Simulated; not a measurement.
# Ge8Li8, a composed functional: a self-consistent calculation at fixed positions

Program: an electronic-structure code (development build), plane waves with its own PAW datasets. The cell matches entry 4030886 of the Crystallography Open Database, at 1.043 times its volume per atom.

## Input

Lengths are in Å, energies in eV and positions fractional. Keys for the starting density, mixing and convergence are left out.

```yaml
crystal:
  lattice:
    - [0.0, 0.0, 5.865097]
    - [4.95045, -4.95045, 2.932549]
    - [4.95045, 4.95045, -2.932549]
  atoms:
    - { symbol: Ge, position: [0.5556, 0.1592, 0.0556] }
    - { symbol: Ge, position: [0.2148, 0.4444, 0.1592] }
    - { symbol: Ge, position: [0.1592, 0.3408, 0.4444] }
    - { symbol: Ge, position: [0.0, 0.0556, 0.3408] }
    - { symbol: Ge, position: [0.4444, 0.8408, 0.9444] }
    - { symbol: Ge, position: [0.7852, 0.5556, 0.8408] }
    - { symbol: Ge, position: [0.8408, 0.6592, 0.5556] }
    - { symbol: Ge, position: [0.0, 0.9444, 0.6592] }
    - { symbol: Li, position: [0.957, 0.195, 0.957] }
    - { symbol: Li, position: [0.652, 0.543, 0.195] }
    - { symbol: Li, position: [0.695, 0.305, 0.543] }
    - { symbol: Li, position: [0.5, 0.957, 0.305] }
    - { symbol: Li, position: [0.043, 0.805, 0.043] }
    - { symbol: Li, position: [0.348, 0.457, 0.805] }
    - { symbol: Li, position: [0.305, 0.695, 0.457] }
    - { symbol: Li, position: [0.5, 0.043, 0.695] }
kpoints:
  mp_grid: { grid: [4, 3, 3], shift: [0.5, 0.5, 0.5] }
magnetization:
  spin_polarized: false
scf:
  occupations: { method: fermi_dirac }
  lower_state_search: "off"
hamiltonian:
  pseudopotentials: { kind: paw }
  xc:
    exchange: { pbe: { weight: 1.0, kappa: 0.999, mu: 0.2479 } }
    correlation: pbe
basis:
  ecutwfc: 420
```

## Result

- Free energy: -36137.0283 eV per cell, -2258.5643 eV per atom (its zero depends on the PAW datasets)
- Energy extrapolated to zero smearing: -36136.9934 eV per cell
- Valence electrons: 136
- k-points at the start of the run: 18
- Spin: not polarised

Electrons near each atom are the smooth valence density's integral over a sphere (radii in Å: Ge 1.40, Li 1.40). The spheres may overlap, only waves up to 11 Å⁻¹ are summed, and the values aren't ionic charges.

| Atom | Electrons |
|---|---|
| Ge 1 | 12.92 |
| Ge 2 | 12.92 |
| Ge 3 | 12.92 |
| Ge 4 | 12.92 |
| Ge 5 | 12.92 |
| Ge 6 | 12.92 |
| Ge 7 | 12.92 |
| Ge 8 | 12.92 |
| Li 9 | 2.66 |
| Li 10 | 2.66 |
| Li 11 | 2.66 |
| Li 12 | 2.65 |
| Li 13 | 2.66 |
| Li 14 | 2.66 |
| Li 15 | 2.66 |
| Li 16 | 2.65 |

Long-wave Fourier components of the smooth valence density, as its integral over the cell times exp(-iG·r), in electrons:

| h k l | d, Å | Re | Im |
|---|---|---|---|
| 1 1 -1 | 5.046 | -15.1 | 0.00 |
| 1 0 0 | 5.046 | 15.1 | 0.00 |
| 1 0 -1 | 5.046 | -15.1 | 0.00 |
| 1 1 0 | 5.046 | -15.1 | 0.00 |
| 0 1 1 | 4.950 | -22.8 | 0.00 |
| 0 1 -1 | 4.950 | 22.8 | 0.00 |
| 1 2 0 | 3.534 | 51.9 | 0.00 |
| 1 2 -1 | 3.534 | 10.9 | 0.00 |
| 1 0 1 | 3.534 | -52.0 | 0.00 |
| 1 0 -2 | 3.534 | -10.9 | 0.00 |
| 1 1 1 | 3.534 | 10.9 | 0.00 |
| 1 1 -2 | 3.534 | -51.9 | 0.00 |
| 1 -1 0 | 3.534 | 10.9 | 0.00 |
| 1 -1 -1 | 3.534 | -52.0 | 0.00 |

This state isn't known to be the ground state.
